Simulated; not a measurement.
# Y4Te4, r2SCAN: a self-consistent calculation at fixed positions

Program: an electronic-structure code (development build), plane waves with its own PAW datasets. The cell is a slab in vacuum. It was generated, and needn't be a real material.

## Input

Lengths are in Å, energies in eV and positions fractional. Keys for the starting density, mixing and convergence are left out.

```yaml
crystal:
  lattice:
    - [4.327668, 0.0, 0.0]
    - [0.018847, 6.119088, 0.0]
    - [0.0, 0.0, 19.495354]
  atoms:
    - { symbol: "Y", position: [0.246936, 0.251529, 0.055615] }
    - { symbol: "Y", position: [0.763823, 0.744909, 0.169125] }
    - { symbol: "Y", position: [0.260496, 0.260124, 0.27641] }
    - { symbol: "Y", position: [0.770435, 0.744336, 0.387055] }
    - { symbol: Te, position: [0.231066, 0.746743, 0.053525] }
    - { symbol: Te, position: [0.747363, 0.256055, 0.167272] }
    - { symbol: Te, position: [0.255067, 0.762516, 0.279717] }
    - { symbol: Te, position: [0.726988, 0.252894, 0.389438] }
kpoints:
  mp_grid: { grid: [4, 3, 1], shift: [0.5, 0.0, 0.0] }
magnetization:
  spin_polarized: false
scf:
  occupations: { method: fermi_dirac }
  lower_state_search: "off"
hamiltonian:
  pseudopotentials: { kind: paw }
  xc: r2scan
basis:
  ecutwfc: 500
```

## Result

- Free energy: -43427.7012 eV per cell, -5428.4626 eV per atom (its zero depends on the PAW datasets)
- Energy extrapolated to zero smearing: -43427.5985 eV per cell
- Valence electrons: 108
- k-points at the start of the run: 6
- Spin: not polarised

Electrons near each atom are the smooth valence density's integral over a sphere (radii in Å: Y 1.40, Te 1.40). The spheres may overlap, only waves up to 11 Å⁻¹ are summed, and the values aren't ionic charges.

| Atom | Electrons |
|---|---|
| Y 1 | 8.76 |
| Y 2 | 8.84 |
| Y 3 | 8.86 |
| Y 4 | 8.79 |
| Te 5 | 14.23 |
| Te 6 | 14.33 |
| Te 7 | 14.34 |
| Te 8 | 14.24 |

Long-wave Fourier components of the smooth valence density, as its integral over the cell times exp(-iG·r), in electrons:

| h k l | d, Å | Re | Im |
|---|---|---|---|
| 0 0 1 | 19.495 | 13.1 | -75.1 |
| 0 0 2 | 9.748 | -12.8 | -3.86 |
| 0 0 3 | 6.498 | 12.5 | -19.3 |
| 0 1 0 | 6.119 | -1.24 | -0.02 |
| 0 1 1 | 5.838 | -1.50 | 6.22 |
| 0 1 -1 | 5.838 | 0.65 | 4.87 |
| 0 1 2 | 5.183 | 0.95 | 1.34 |
| 0 1 -2 | 5.183 | -1.81 | 0.23 |
| 0 0 4 | 4.874 | -9.60 | -8.83 |
| 0 1 3 | 4.455 | -4.13 | 9.99 |
| 0 1 -3 | 4.455 | 5.27 | 7.81 |
| 1 0 0 | 4.328 | 0.29 | -0.08 |
| 1 0 1 | 4.225 | 6.11 | -18.8 |
| 1 0 -1 | 4.225 | -1.10 | -19.8 |

This state isn't known to be the ground state.
